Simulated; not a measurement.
# TmGe, HSE06: a self-consistent calculation at fixed positions

Program: an electronic-structure code (development build), plane waves with its own PAW datasets. The cell is a known structure type with other elements put in, at an estimated volume. It was generated, and needn't be a real material.

## Input

Lengths are in Å, energies in eV and positions fractional. Keys for the starting density, mixing and convergence are left out.

```yaml
crystal:
  lattice:
    - [0.0, 2.77502597, 2.77502597]
    - [2.77502597, 0.0, 2.77502597]
    - [2.77502597, 2.77502597, 0.0]
  atoms:
    - { symbol: Tm, position: [0.0, 0.0, 0.0], spin: 1.4 }
    - { symbol: Ge, position: [0.5, 0.5, 0.5] }
  symmetry: { detect: false, time_reversal: true }
kpoints:
  mp_grid: { grid: [3, 3, 3], shift: [0, 0, 0] }
magnetization:
  spin_polarized: true
scf:
  occupations: { method: gaussian, width: 0.0894 }
hamiltonian:
  pseudopotentials: { kind: paw }
  xc: hse06
basis:
  ecutwfc: 420
```

## Result

The hybrid ran on the mesh above. Its free energy and density were then corrected to a 6×6×6 mesh, by adding the change that a PBE run showed between the two meshes.

- Free energy: -17207.4728 eV per cell, -8603.7364 eV per atom (its zero depends on the PAW datasets)
- Valence electrons: 37
- k-points at the start of the run: 14
- Spin: collinear
- Total spin moment of the cell: about 1.9 μB

Electrons near each atom are the smooth valence density's integral over a sphere (radii in Å: Tm 1.40, Ge 1.40). The spheres may overlap, only waves up to 11 Å⁻¹ are summed, and the values aren't ionic charges. The spin moments are the program's own, from other spheres that don't overlap.

| Atom | Electrons | Spin moment, μB |
|---|---|---|
| Tm 1 | 20.79 | 2.04 |
| Ge 2 | 13.12 | -0.01 |

Long-wave Fourier components of the smooth valence density, as the integral over the cell of the density times exp(-iG·r), in electrons:

| h k l | d, Å | Re | Im |
|---|---|---|---|
| 0 0 1 | 3.204 | 6.07 | 0.00 |
| 0 1 0 | 3.204 | 6.06 | 0.00 |
| 1 0 0 | 3.204 | 6.06 | 0.00 |
| 1 1 1 | 3.204 | 6.07 | 0.00 |
| 0 1 1 | 2.775 | 24.0 | 0.00 |
| 1 0 1 | 2.775 | 24.0 | 0.00 |
| 1 1 0 | 2.775 | 24.1 | 0.00 |
| 0 1 -1 | 1.962 | 18.4 | 0.00 |
| 1 0 -1 | 1.962 | 18.4 | 0.00 |
| 1 1 2 | 1.962 | 18.4 | 0.00 |
| 1 2 1 | 1.962 | 18.4 | 0.00 |
| 1 -1 0 | 1.962 | 18.3 | 0.00 |
| 2 1 1 | 1.962 | 18.4 | 0.00 |
| 1 1 -1 | 1.673 | 3.15 | 0.00 |

This state isn't known to be the ground state. The atoms' spin moments are those before the correction to the finer mesh. A hybrid can settle in a wrong state on a partly filled d or f shell, so these values are doubtful.
